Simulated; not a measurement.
# Ge8Er4Ir4, r2SCAN: a self-consistent calculation at fixed positions

Program: an electronic-structure code (development build), plane waves with its own PAW datasets. The cell is strained, with displaced atoms. It was generated, and needn't be a real material.

## Input

Lengths are in Å, energies in eV and positions fractional. Keys for the starting density, mixing and convergence are left out.

```yaml
crystal:
  lattice:
    - [-0.024167, 0.026889, 9.060134]
    - [4.221582, 0.037761, -0.01148]
    - [2.193963, 7.818556, -4.51176]
  atoms:
    - { symbol: Ge, position: [0.589556, 0.470447, 0.175909] }
    - { symbol: Ge, position: [0.409236, 0.589998, 0.829509] }
    - { symbol: Er, position: [0.712969, 0.776325, 0.444519] }
    - { symbol: Er, position: [0.300305, 0.192941, 0.580745] }
    - { symbol: Ge, position: [0.631019, 0.236701, 0.570082] }
    - { symbol: Ge, position: [0.032635, 0.763845, 0.401734] }
    - { symbol: Ge, position: [0.338454, 0.819349, 0.4026] }
    - { symbol: Ge, position: [0.962793, 0.201064, 0.580157] }
    - { symbol: Ir, position: [0.380765, 0.322114, 0.277238] }
    - { symbol: Ir, position: [0.113543, 0.660561, 0.736784] }
    - { symbol: Ir, position: [0.609109, 0.676381, 0.7029] }
    - { symbol: Ir, position: [0.894716, 0.368132, 0.272926] }
    - { symbol: Ge, position: [0.059876, 0.436188, 0.141614] }
    - { symbol: Ge, position: [0.921315, 0.60095, 0.874951] }
    - { symbol: Er, position: [0.274502, 0.989048, 0.015711] }
    - { symbol: Er, position: [0.739709, 0.999198, 0.994679] }
kpoints:
  mp_grid: { grid: [3, 5, 3], shift: [0.5, 0.0, 0.0] }
magnetization:
  spin_polarized: false
scf:
  occupations: { method: gaussian, width: 0.2438 }
  lower_state_search: standard
hamiltonian:
  pseudopotentials: { kind: paw }
  xc: r2scan
basis:
  ecutwfc: 500
```

## Result

- Free energy: -130614.1878 eV per cell, -8163.3867 eV per atom (its zero depends on the PAW datasets)
- Energy extrapolated to zero smearing: -130613.4522 eV per cell
- Valence electrons: 268
- k-points at the start of the run: 23
- Spin: not polarised

Electrons near each atom are the smooth valence density's integral over a sphere (radii in Å: Ge 1.40, Er 1.40, Ir 1.40). The spheres may overlap, only waves up to 11 Å⁻¹ are summed, and the values aren't ionic charges.

| Atom | Electrons |
|---|---|
| Ge 1 | 13.19 |
| Ge 2 | 13.24 |
| Er 3 | 20.20 |
| Er 4 | 20.15 |
| Ge 5 | 13.42 |
| Ge 6 | 13.31 |
| Ge 7 | 13.42 |
| Ge 8 | 13.26 |
| Ir 9 | 16.29 |
| Ir 10 | 16.16 |
| Ir 11 | 16.27 |
| Ir 12 | 16.40 |
| Ge 13 | 13.56 |
| Ge 14 | 13.42 |
| Er 15 | 19.94 |
| Er 16 | 19.92 |

Long-wave Fourier components of the smooth valence density, as its integral over the cell times exp(-iG·r), in electrons:

| h k l | d, Å | Re | Im |
|---|---|---|---|
| 1 0 0 | 7.858 | -3.56 | -0.54 |
| 1 0 -1 | 7.817 | 1.84 | 2.10 |
| 0 0 1 | 7.812 | -22.2 | -3.01 |
| 2 0 -1 | 4.530 | -25.2 | 6.65 |
| 1 0 1 | 4.527 | 8.63 | -5.31 |
| 1 0 -2 | 4.503 | 4.62 | 3.29 |
| 0 1 1 | 4.094 | -21.8 | 9.03 |
| 0 1 0 | 4.056 | -13.4 | 9.15 |
| 2 0 0 | 3.929 | -15.5 | 6.54 |
| 2 0 -2 | 3.908 | -14.9 | 2.00 |
| 0 0 2 | 3.906 | 14.5 | -3.35 |
| 1 -1 -1 | 3.834 | -9.53 | 1.94 |
| 1 1 0 | 3.818 | -19.7 | -4.89 |
| 1 -1 -2 | 3.461 | 0.20 | 6.59 |

This state isn't known to be the ground state.
